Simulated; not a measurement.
# Ru4Se8, r2SCAN: a self-consistent calculation at fixed positions

Program: an electronic-structure code (development build), plane waves with its own PAW datasets. The cell matches entry 1539207 of the Crystallography Open Database, at 1.002 times its volume per atom.

## Input

Lengths are in Å, energies in eV and positions fractional. Keys for the starting density, mixing and convergence are left out.

```yaml
crystal:
  lattice:
    - [5.925724, 0.0, 0.0]
    - [0.0, 5.925724, 0.0]
    - [0.0, 0.0, 5.925724]
  atoms:
    - { symbol: Ru, position: [0.0, 0.0, 0.0] }
    - { symbol: Ru, position: [0.5, 0.0, 0.5] }
    - { symbol: Ru, position: [0.5, 0.5, 0.0] }
    - { symbol: Ru, position: [0.0, 0.5, 0.5] }
    - { symbol: Se, position: [0.38, 0.38, 0.38] }
    - { symbol: Se, position: [0.12, 0.62, 0.88] }
    - { symbol: Se, position: [0.88, 0.12, 0.62] }
    - { symbol: Se, position: [0.62, 0.88, 0.12] }
    - { symbol: Se, position: [0.62, 0.62, 0.62] }
    - { symbol: Se, position: [0.88, 0.38, 0.12] }
    - { symbol: Se, position: [0.12, 0.88, 0.38] }
    - { symbol: Se, position: [0.38, 0.12, 0.88] }
kpoints:
  mp_grid: { grid: [3, 3, 3], shift: [0.0, 0.0, 0.0] }
magnetization:
  spin_polarized: false
scf:
  occupations: { method: fermi_dirac }
  lower_state_search: "off"
hamiltonian:
  pseudopotentials: { kind: paw }
  xc: r2scan
basis:
  ecutwfc: 500
```

## Result

- Free energy: -67394.0827 eV per cell, -5616.1736 eV per atom (its zero depends on the PAW datasets)
- Energy extrapolated to zero smearing: -67394.0732 eV per cell
- Valence electrons: 192
- k-points at the start of the run: 4
- Spin: not polarised

Electrons near each atom are the smooth valence density's integral over a sphere (radii in Å: Ru 1.40, Se 1.40). The spheres may overlap, only waves up to 11 Å⁻¹ are summed, and the values aren't ionic charges.

| Atom | Electrons |
|---|---|
| Ru 1 | 15.47 |
| Ru 2 | 15.47 |
| Ru 3 | 15.47 |
| Ru 4 | 15.47 |
| Se 5 | 15.26 |
| Se 6 | 15.26 |
| Se 7 | 15.26 |
| Se 8 | 15.26 |
| Se 9 | 15.26 |
| Se 10 | 15.26 |
| Se 11 | 15.26 |
| Se 12 | 15.26 |

Long-wave Fourier components of the smooth valence density, as its integral over the cell times exp(-iG·r), in electrons:

| h k l | d, Å | Re | Im |
|---|---|---|---|
| 1 1 1 | 3.421 | 6.94 | 0.00 |
| 1 1 -1 | 3.421 | 6.94 | 0.00 |
| 1 -1 1 | 3.421 | 6.94 | 0.00 |
| 1 -1 -1 | 3.421 | 6.94 | 0.00 |
| 0 0 2 | 2.963 | 43.8 | 0.00 |
| 0 2 0 | 2.963 | 43.8 | 0.00 |
| 2 0 0 | 2.963 | 43.8 | 0.00 |
| 0 2 1 | 2.650 | 54.3 | 0.00 |
| 0 2 -1 | 2.650 | -54.3 | 0.00 |
| 1 0 2 | 2.650 | 54.3 | 0.00 |
| 1 0 -2 | 2.650 | -54.3 | 0.00 |
| 2 1 0 | 2.650 | 54.3 | 0.00 |
| 2 -1 0 | 2.650 | -54.3 | 0.00 |
| 1 1 2 | 2.419 | -37.0 | 0.00 |

This state isn't known to be the ground state.
